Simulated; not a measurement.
# PrAg2Si2, PBE: a self-consistent calculation at fixed positions

Program: an electronic-structure code (development build), plane waves with its own PAW datasets. The cell matches entry 1509706 of the Crystallography Open Database, at 0.979 times its volume per atom.

## Input

Lengths are in Å, energies in eV and positions fractional. Keys for the starting density, mixing and convergence are left out.

```yaml
crystal:
  lattice:
    - [0.0, 4.205519, 0.0]
    - [4.205519, 0.0, 0.0]
    - [2.102759, 2.102759, -5.302827]
  atoms:
    - { symbol: Pr, position: [0.0, 0.0, 0.0] }
    - { symbol: Ag, position: [0.75, 0.25, 0.5] }
    - { symbol: Ag, position: [0.25, 0.75, 0.5] }
    - { symbol: Si, position: [0.378, 0.378, 0.244] }
    - { symbol: Si, position: [0.622, 0.622, 0.756] }
kpoints:
  mp_grid: { grid: [5, 5, 4], shift: [0.5, 0.5, 0.0] }
magnetization:
  spin_polarized: false
scf:
  occupations: { method: fermi_dirac }
  lower_state_search: "off"
hamiltonian:
  pseudopotentials: { kind: paw }
  xc: pbe
basis:
  ecutwfc: 420
```

## Result

- Free energy: -23388.5474 eV per cell, -4677.7095 eV per atom (its zero depends on the PAW datasets)
- Energy extrapolated to zero smearing: -23388.3143 eV per cell
- Valence electrons: 59
- k-points at the start of the run: 33
- Spin: not polarised

Electrons near each atom are the smooth valence density's integral over a sphere (radii in Å: Pr 1.40, Ag 1.40, Si 1.40). The spheres may overlap, only waves up to 11 Å⁻¹ are summed, and the values aren't ionic charges.

| Atom | Electrons |
|---|---|
| Pr 1 | 10.39 |
| Ag 2 | 18.38 |
| Ag 3 | 18.38 |
| Si 4 | 3.50 |
| Si 5 | 3.50 |

Long-wave Fourier components of the smooth valence density, as its integral over the cell times exp(-iG·r), in electrons:

| h k l | d, Å | Re | Im |
|---|---|---|---|
| 0 0 1 | 5.303 | -23.1 | 0.00 |
| 0 1 0 | 3.909 | 4.85 | 0.00 |
| 0 1 1 | 3.909 | 4.85 | 0.00 |
| 1 0 0 | 3.909 | 4.85 | 0.00 |
| 1 0 1 | 3.909 | 4.85 | 0.00 |
| 1 1 1 | 2.974 | -17.6 | 0.00 |
| 1 -1 0 | 2.974 | -17.6 | 0.00 |
| 0 1 2 | 2.706 | 5.75 | 0.00 |
| 0 1 -1 | 2.706 | 5.75 | 0.00 |
| 1 0 2 | 2.706 | 5.75 | 0.00 |
| 1 0 -1 | 2.706 | 5.75 | 0.00 |
| 0 0 2 | 2.651 | 25.9 | 0.00 |
| 1 1 0 | 2.594 | 26.8 | 0.00 |
| 1 1 2 | 2.594 | 26.8 | 0.00 |

This state isn't known to be the ground state.
